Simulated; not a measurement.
# CsAgF3, r2SCAN: a self-consistent calculation at fixed positions

Program: an electronic-structure code (development build), plane waves with its own PAW datasets. The cell is a known structure type with other elements put in, at an estimated volume, with no exact symmetry. It was generated, and needn't be a real material.

## Input

Lengths are in Å, energies in eV and positions fractional. Keys for the starting density, mixing and convergence are left out.

```yaml
crystal:
  lattice:
    - [4.39735251, -0.07174155, 0.0150131]
    - [-0.07174155, 4.31753395, -0.09917452]
    - [0.0150131, -0.09917452, 4.37952042]
  atoms:
    - { symbol: Cs, position: [0.961857, 0.967126, 0.984881] }
    - { symbol: Ag, position: [0.536235, 0.46729, 0.475541] }
    - { symbol: F, position: [0.002963, 0.490921, 0.502968] }
    - { symbol: F, position: [0.521782, 0.98047, 0.483762] }
    - { symbol: F, position: [0.476441, 0.494985, 0.977735] }
kpoints:
  mp_grid: { grid: [4, 4, 4], shift: [0.5, 0.0, 0.5] }
magnetization:
  spin_polarized: false
scf:
  occupations: { method: fermi_dirac }
  lower_state_search: "off"
hamiltonian:
  pseudopotentials: { kind: paw }
  xc: r2scan
basis:
  ecutwfc: 500
```

## Result

- Free energy: -15720.4946 eV per cell, -3144.0989 eV per atom (its zero depends on the PAW datasets)
- Energy extrapolated to zero smearing: -15720.4614 eV per cell
- Valence electrons: 49
- k-points at the start of the run: 32
- Spin: not polarised

Electrons near each atom are the smooth valence density's integral over a sphere (radii in Å: Cs 1.40, Ag 1.40, F 0.96). The spheres may overlap, only waves up to 11 Å⁻¹ are summed, and the values aren't ionic charges.

| Atom | Electrons |
|---|---|
| Cs 1 | 6.72 |
| Ag 2 | 17.99 |
| F 3 | 6.70 |
| F 4 | 6.71 |
| F 5 | 6.69 |

Long-wave Fourier components of the smooth valence density, as its integral over the cell times exp(-iG·r), in electrons:

| h k l | d, Å | Re | Im |
|---|---|---|---|
| 1 0 0 | 4.396 | -16.1 | 4.49 |
| 0 0 1 | 4.376 | -16.3 | -1.49 |
| 0 1 0 | 4.312 | -16.2 | -1.83 |
| 0 1 -1 | 3.144 | 10.5 | 1.95 |
| 1 -1 0 | 3.130 | 9.49 | -2.78 |
| 1 0 1 | 3.110 | 10.5 | -1.48 |
| 1 0 -1 | 3.092 | 9.26 | -5.69 |
| 1 1 0 | 3.029 | 9.76 | 1.88 |
| 0 1 1 | 3.004 | 9.30 | 3.34 |
| 1 -1 1 | 2.592 | 6.14 | 3.38 |
| 1 1 -1 | 2.524 | 5.79 | 2.49 |
| 1 -1 -1 | 2.502 | 7.21 | 3.77 |
| 1 1 1 | 2.459 | 5.17 | 1.54 |
| 2 0 0 | 2.198 | 22.3 | -3.78 |

This state isn't known to be the ground state.
